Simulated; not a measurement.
# LaBr6ScRb2, PBE: a self-consistent calculation at fixed positions

Program: an electronic-structure code (development build), plane waves with its own PAW datasets. The cell is a known structure type with other elements put in, at an estimated volume. It was generated, and needn't be a real material.

## Input

Lengths are in Å, energies in eV and positions fractional. Keys for the starting density, mixing and convergence are left out.

```yaml
crystal:
  lattice:
    - [0.0, 7.783621, 0.0]
    - [7.783621, 0.0, 0.0]
    - [3.89181, 3.89181, -5.576627]
  atoms:
    - { symbol: La, position: [0.0, 0.0, 0.0] }
    - { symbol: Br, position: [0.2501, 0.2501, 0.4998] }
    - { symbol: Br, position: [0.7499, 0.7499, 0.5002] }
    - { symbol: Sc, position: [0.5, 0.5, 0.0] }
    - { symbol: Br, position: [0.2507, 0.2507, 0.0] }
    - { symbol: Br, position: [0.2507, 0.7493, 0.0] }
    - { symbol: Br, position: [0.7493, 0.7493, 0.0] }
    - { symbol: Br, position: [0.7493, 0.2507, 0.0] }
    - { symbol: Rb, position: [0.75, 0.25, 0.5] }
    - { symbol: Rb, position: [0.25, 0.75, 0.5] }
kpoints:
  mp_grid: { grid: [3, 3, 3], shift: [0.0, 0.0, 0.0] }
magnetization:
  spin_polarized: false
scf:
  occupations: { method: fermi_dirac }
  lower_state_search: "off"
hamiltonian:
  pseudopotentials: { kind: paw }
  xc: pbe
basis:
  ecutwfc: 420
```

## Result

- Free energy: -31635.2966 eV per cell, -3163.5297 eV per atom (its zero depends on the PAW datasets)
- Energy extrapolated to zero smearing: -31635.1847 eV per cell
- Valence electrons: 82
- k-points at the start of the run: 6
- Spin: not polarised

Electrons near each atom are the smooth valence density's integral over a sphere (radii in Å: La 1.40, Br 1.40, Sc 1.40, Rb 1.40). The spheres may overlap, only waves up to 11 Å⁻¹ are summed, and the values aren't ionic charges.

| Atom | Electrons |
|---|---|
| La 1 | 8.43 |
| Br 2 | 6.16 |
| Br 3 | 6.16 |
| Sc 4 | 9.54 |
| Br 5 | 6.17 |
| Br 6 | 6.17 |
| Br 7 | 6.17 |
| Br 8 | 6.17 |
| Rb 9 | 7.42 |
| Rb 10 | 7.42 |

Long-wave Fourier components of the smooth valence density, as its integral over the cell times exp(-iG·r), in electrons:

| h k l | d, Å | Re | Im |
|---|---|---|---|
| 0 1 0 | 6.383 | -1.04 | 0.00 |
| 0 1 1 | 6.383 | -1.04 | 0.00 |
| 1 0 0 | 6.383 | -1.04 | 0.00 |
| 1 0 1 | 6.383 | -1.04 | 0.00 |
| 0 0 1 | 5.577 | 14.2 | 0.00 |
| 1 1 1 | 5.504 | 14.1 | 0.00 |
| 1 -1 0 | 5.504 | 14.1 | 0.00 |
| 1 1 0 | 3.917 | 15.9 | 0.00 |
| 1 -1 1 | 3.917 | 15.9 | 0.00 |
| 1 -1 -1 | 3.917 | 15.9 | 0.00 |
| 1 1 2 | 3.917 | 15.9 | 0.00 |
| 0 2 1 | 3.892 | 15.8 | 0.00 |
| 2 0 1 | 3.892 | 15.8 | 0.00 |
| 0 1 2 | 3.355 | -2.16 | 0.00 |

This state isn't known to be the ground state.
